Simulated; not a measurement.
# Cl6HfTe4, a composed functional: a self-consistent calculation at fixed positions

Program: an electronic-structure code (development build), plane waves with its own PAW datasets. The cell is strained, with displaced atoms. It was generated, and needn't be a real material.

## Input

Lengths are in Å, energies in eV and positions fractional. Keys for the starting density, mixing and convergence are left out.

```yaml
crystal:
  lattice:
    - [6.951064, -0.009455, 0.016762]
    - [0.63311, 7.019112, 0.034626]
    - [2.010688, 2.108307, 7.499141]
  atoms:
    - { symbol: Cl, position: [0.121722, 0.647918, 0.11086] }
    - { symbol: Cl, position: [0.878106, 0.359453, 0.908668] }
    - { symbol: Hf, position: [0.008822, 0.00753, 0.995548] }
    - { symbol: Cl, position: [0.231879, 0.025142, 0.679002] }
    - { symbol: Cl, position: [0.777794, 0.976568, 0.320013] }
    - { symbol: Cl, position: [0.246652, 0.112351, 0.10841] }
    - { symbol: Cl, position: [0.756294, 0.882069, 0.898008] }
    - { symbol: Te, position: [0.504419, 0.414102, 0.28866] }
    - { symbol: Te, position: [0.518813, 0.565155, 0.706273] }
    - { symbol: Te, position: [0.291322, 0.693597, 0.455715] }
    - { symbol: Te, position: [0.710112, 0.314805, 0.540971] }
kpoints:
  mp_grid: { grid: [3, 3, 3], shift: [0.0, 0.5, 0.0] }
magnetization:
  spin_polarized: false
scf:
  occupations: { method: methfessel_paxton, width: 0.0658 }
  lower_state_search: "off"
hamiltonian:
  pseudopotentials: { kind: paw }
  xc: { exchange: pbe, correlation: lyp }
basis:
  ecutwfc: 420
```

## Result

- Free energy: -50108.8894 eV per cell, -4555.3536 eV per atom (its zero depends on the PAW datasets)
- Energy extrapolated to zero smearing: -50108.8894 eV per cell
- Valence electrons: 132
- k-points at the start of the run: 14
- Spin: not polarised

Electrons near each atom are the smooth valence density's integral over a sphere (radii in Å: Cl 1.28, Hf 1.40, Te 1.40). The spheres may overlap, only waves up to 11 Å⁻¹ are summed, and the values aren't ionic charges.

| Atom | Electrons |
|---|---|
| Cl 1 | 6.19 |
| Cl 2 | 6.20 |
| Hf 3 | 23.83 |
| Cl 4 | 6.19 |
| Cl 5 | 6.18 |
| Cl 6 | 6.27 |
| Cl 7 | 6.24 |
| Te 8 | 13.96 |
| Te 9 | 14.02 |
| Te 10 | 13.92 |
| Te 11 | 14.05 |

Long-wave Fourier components of the smooth valence density, as its integral over the cell times exp(-iG·r), in electrons:

| h k l | d, Å | Re | Im |
|---|---|---|---|
| 0 0 1 | 7.484 | 3.55 | -0.59 |
| 0 1 0 | 6.748 | 1.97 | -2.13 |
| 1 0 0 | 6.726 | -0.54 | 0.74 |
| 0 1 1 | 5.883 | 31.8 | -1.12 |
| 1 0 1 | 5.723 | 32.8 | -1.12 |
| 1 1 1 | 4.950 | 11.2 | -1.90 |
| 1 1 0 | 4.805 | 61.7 | -3.17 |
| 1 -1 0 | 4.723 | 23.7 | -4.18 |
| 1 0 -1 | 4.500 | 47.2 | -1.53 |
| 0 1 -1 | 4.440 | 34.3 | -0.79 |
| 1 -1 -1 | 4.043 | 31.0 | -1.55 |
| 1 -1 1 | 3.948 | 26.1 | 2.95 |
| 0 0 2 | 3.742 | 18.5 | 0.42 |
| 0 1 2 | 3.739 | 18.0 | 1.72 |

This state isn't known to be the ground state.
